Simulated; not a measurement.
# CaAu2Ge2, PBE: a self-consistent calculation at fixed positions

Program: an electronic-structure code (development build), plane waves with its own PAW datasets. The cell is strained, with displaced atoms. It was generated, and needn't be a real material.

## Input

Lengths are in Å, energies in eV and positions fractional. Keys for the starting density, mixing and convergence are left out.

```yaml
crystal:
  lattice:
    - [0.055723, 4.4248, 0.058234]
    - [4.414207, 0.055723, -0.00293]
    - [2.238348, 2.173022, -5.226229]
  atoms:
    - { symbol: Ca, position: [0.000466, 0.036434, 0.995977] }
    - { symbol: Au, position: [0.748282, 0.253657, 0.517527] }
    - { symbol: Au, position: [0.20687, 0.745386, 0.477378] }
    - { symbol: Ge, position: [0.333994, 0.356776, 0.255144] }
    - { symbol: Ge, position: [0.612682, 0.599717, 0.774808] }
kpoints:
  mp_grid: { grid: [5, 5, 4], shift: [0.5, 0.0, 0.0] }
magnetization:
  spin_polarized: false
scf:
  occupations: { method: fermi_dirac }
  lower_state_search: "off"
hamiltonian:
  pseudopotentials: { kind: paw }
  xc: pbe
basis:
  ecutwfc: 420
```

## Result

- Free energy: -36707.3340 eV per cell, -7341.4668 eV per atom (its zero depends on the PAW datasets)
- Energy extrapolated to zero smearing: -36707.3100 eV per cell
- Valence electrons: 76
- k-points at the start of the run: 51
- Spin: not polarised

Electrons near each atom are the smooth valence density's integral over a sphere (radii in Å: Ca 1.40, Au 1.40, Ge 1.40). The spheres may overlap, only waves up to 11 Å⁻¹ are summed, and the values aren't ionic charges.

| Atom | Electrons |
|---|---|
| Ca 1 | 8.39 |
| Au 2 | 17.99 |
| Au 3 | 18.01 |
| Ge 4 | 13.20 |
| Ge 5 | 13.08 |

Long-wave Fourier components of the smooth valence density, as its integral over the cell times exp(-iG·r), in electrons:

| h k l | d, Å | Re | Im |
|---|---|---|---|
| 0 0 1 | 5.253 | -22.5 | -0.45 |
| 1 0 0 | 4.114 | -3.53 | -1.90 |
| 0 1 1 | 4.071 | -5.27 | -2.04 |
| 0 1 0 | 4.066 | -10.0 | -3.78 |
| 1 0 1 | 4.039 | -18.3 | -2.32 |
| 1 1 1 | 3.164 | 1.74 | -0.84 |
| 1 -1 0 | 3.085 | 1.35 | -1.41 |
| 1 0 -1 | 2.781 | 18.1 | 3.30 |
| 0 1 2 | 2.745 | 10.7 | -1.72 |
| 0 1 -1 | 2.741 | 14.2 | 1.41 |
| 1 1 0 | 2.731 | 24.7 | 1.46 |
| 1 0 2 | 2.711 | 22.6 | 1.41 |
| 1 1 2 | 2.690 | 27.4 | 2.85 |
| 1 -1 -1 | 2.683 | 24.9 | 3.46 |

This state isn't known to be the ground state.
